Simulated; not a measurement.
# K5La5O10, r2SCAN: a self-consistent calculation at fixed positions

Program: an electronic-structure code (development build), plane waves with its own PAW datasets. The cell is a slab in vacuum. It was generated, and needn't be a real material.

## Input

Lengths are in Å, energies in eV and positions fractional. Keys for the starting density, mixing and convergence are left out.

```yaml
crystal:
  lattice:
    - [6.64907, 0.0, 0.0]
    - [0.096316, 3.769242, 0.0]
    - [0.0, 0.0, 25.101316]
  atoms:
    - { symbol: K, position: [0.028439, 0.873131, 0.028688] }
    - { symbol: K, position: [0.18899, 0.335372, 0.155583] }
    - { symbol: K, position: [0.334408, 0.807247, 0.280783] }
    - { symbol: K, position: [0.491903, 0.29041, 0.405368] }
    - { symbol: K, position: [0.625219, 0.748724, 0.529789] }
    - { symbol: La, position: [0.536972, 0.370406, 0.031284] }
    - { symbol: La, position: [0.688637, 0.854505, 0.156734] }
    - { symbol: La, position: [0.826836, 0.322607, 0.279903] }
    - { symbol: La, position: [0.984142, 0.782629, 0.405603] }
    - { symbol: La, position: [0.12964, 0.242925, 0.530097] }
    - { symbol: O, position: [0.831711, 0.363552, 0.094771] }
    - { symbol: O, position: [0.990734, 0.829781, 0.221108] }
    - { symbol: O, position: [0.121228, 0.285968, 0.343102] }
    - { symbol: O, position: [0.279038, 0.769198, 0.467104] }
    - { symbol: O, position: [0.429214, 0.220636, 0.595002] }
    - { symbol: O, position: [0.39075, 0.857282, 0.091698] }
    - { symbol: O, position: [0.541051, 0.30688, 0.216358] }
    - { symbol: O, position: [0.691343, 0.80759, 0.340365] }
    - { symbol: O, position: [0.828357, 0.247607, 0.464724] }
    - { symbol: O, position: [0.980945, 0.728326, 0.589865] }
kpoints:
  mp_grid: { grid: [3, 5, 1], shift: [0.0, 0.0, 0.0] }
magnetization:
  spin_polarized: false
scf:
  occupations: { method: fermi_dirac }
  lower_state_search: "off"
hamiltonian:
  pseudopotentials: { kind: paw }
  xc: r2scan
basis:
  ecutwfc: 500
```

## Result

- Free energy: -44739.1373 eV per cell, -2236.9569 eV per atom (its zero depends on the PAW datasets)
- Energy extrapolated to zero smearing: -44738.8942 eV per cell
- Valence electrons: 160
- k-points at the start of the run: 8
- Spin: not polarised

Electrons near each atom are the smooth valence density's integral over a sphere (radii in Å: K 1.40, La 1.40, O 0.95). The spheres may overlap, only waves up to 11 Å⁻¹ are summed, and the values aren't ionic charges.

| Atom | Electrons |
|---|---|
| K 1 | 7.86 |
| K 2 | 7.88 |
| K 3 | 7.88 |
| K 4 | 7.88 |
| K 5 | 7.87 |
| La 6 | 8.14 |
| La 7 | 8.14 |
| La 8 | 8.15 |
| La 9 | 8.14 |
| La 10 | 8.09 |
| O 11 | 5.59 |
| O 12 | 5.60 |
| O 13 | 5.60 |
| O 14 | 5.60 |
| O 15 | 5.32 |
| O 16 | 5.59 |
| O 17 | 5.62 |
| O 18 | 5.61 |
| O 19 | 5.60 |
| O 20 | 5.39 |

Long-wave Fourier components of the smooth valence density, as the integral over the cell of the density times exp(-iG·r), in electrons:

| h k l | d, Å | Re | Im |
|---|---|---|---|
| 0 0 1 | 25.101 | -25.2 | -71.0 |
| 0 0 2 | 12.551 | 21.4 | -17.6 |
| 0 0 3 | 8.367 | -8.43 | -5.11 |
| 1 0 0 | 6.647 | 3.10 | 4.26 |
| 1 0 1 | 6.425 | 0.08 | 2.71 |
| 1 0 -1 | 6.425 | -13.5 | 5.18 |
| 0 0 4 | 6.275 | 3.83 | -18.6 |
| 1 0 2 | 5.874 | -0.44 | 1.06 |
| 1 0 -2 | 5.874 | 1.15 | -8.98 |
| 1 0 3 | 5.205 | 2.37 | 1.87 |
| 1 0 -3 | 5.205 | -1.04 | -0.60 |
| 0 0 5 | 5.020 | 5.81 | -2.06 |
| 1 0 4 | 4.563 | 0.82 | 0.97 |
| 1 0 -4 | 4.563 | 1.36 | -0.34 |

This state isn't known to be the ground state.
